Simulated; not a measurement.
# AgPrO2Be4S4, PBE: a self-consistent calculation at fixed positions

Program: an electronic-structure code (development build), plane waves with its own PAW datasets. The cell is a stack of two films. It was generated, and needn't be a real material.

## Input

Lengths are in Å, energies in eV and positions fractional. Keys for the starting density, mixing and convergence are left out.

```yaml
crystal:
  lattice:
    - [3.412056, 0.014269, 0.0245]
    - [-1.693669, 2.918576, -0.049669]
    - [0.1273, -0.224506, 16.89325]
  atoms:
    - { symbol: Ag, position: [0.757109, 0.445169, 0.059874] }
    - { symbol: Pr, position: [0.435758, 0.754336, 0.234607] }
    - { symbol: O, position: [0.775292, 0.466636, 0.179512] }
    - { symbol: O, position: [0.077762, 0.110421, 0.293486] }
    - { symbol: Be, position: [0.728628, 0.709709, 0.423367] }
    - { symbol: Be, position: [0.05595, 0.396828, 0.577866] }
    - { symbol: Be, position: [0.406035, 0.069505, 0.731698] }
    - { symbol: Be, position: [0.721609, 0.753082, 0.881774] }
    - { symbol: S, position: [0.104447, 0.440338, 0.463368] }
    - { symbol: S, position: [0.383159, 0.046823, 0.616854] }
    - { symbol: S, position: [0.731021, 0.727229, 0.764688] }
    - { symbol: S, position: [0.056212, 0.401412, 0.918689] }
kpoints:
  mp_grid: { grid: [6, 6, 1], shift: [0.0, 0.0, 0.5] }
magnetization:
  spin_polarized: false
scf:
  occupations: { method: gaussian, width: 0.0148 }
  lower_state_search: "off"
hamiltonian:
  pseudopotentials: { kind: paw }
  xc: pbe
basis:
  ecutwfc: 420
```

## Result

- Free energy: -19647.6753 eV per cell, -1637.3063 eV per atom (its zero depends on the PAW datasets)
- Energy extrapolated to zero smearing: -19647.6743 eV per cell
- Valence electrons: 76
- k-points at the start of the run: 20
- Spin: not polarised

Electrons near each atom are the smooth valence density's integral over a sphere (radii in Å: Ag 1.40, Pr 1.40, O 0.95, Be 1.31, S 1.32). The spheres may overlap, only waves up to 11 Å⁻¹ are summed, and the values aren't ionic charges.

| Atom | Electrons |
|---|---|
| Ag 1 | 18.04 |
| Pr 2 | 11.06 |
| O 3 | 5.84 |
| O 4 | 5.73 |
| Be 5 | 2.18 |
| Be 6 | 2.78 |
| Be 7 | 2.89 |
| Be 8 | 2.77 |
| S 9 | 5.69 |
| S 10 | 5.71 |
| S 11 | 5.72 |
| S 12 | 5.55 |

Long-wave Fourier components of the smooth valence density, as its integral over the cell times exp(-iG·r), in electrons:

| h k l | d, Å | Re | Im |
|---|---|---|---|
| 0 0 1 | 16.888 | 13.0 | -16.0 |
| 0 0 2 | 8.444 | -3.54 | -12.0 |
| 0 0 3 | 5.629 | 0.35 | 0.46 |
| 0 0 4 | 4.222 | 9.66 | -6.55 |
| 0 0 5 | 3.377 | -1.72 | -16.8 |
| 1 0 0 | 2.958 | 2.31 | 11.5 |
| 1 -1 0 | 2.936 | -5.33 | -7.61 |
| 0 1 0 | 2.925 | -14.8 | -2.70 |
| 1 0 -1 | 2.914 | -2.88 | 17.0 |
| 1 0 1 | 2.914 | 3.64 | 15.3 |
| 1 -1 1 | 2.905 | -5.88 | -8.83 |
| 0 1 -1 | 2.895 | -13.3 | -8.11 |
| 1 -1 -1 | 2.880 | -3.85 | -13.1 |
| 0 1 1 | 2.869 | -15.4 | 3.57 |

This state isn't known to be the ground state.
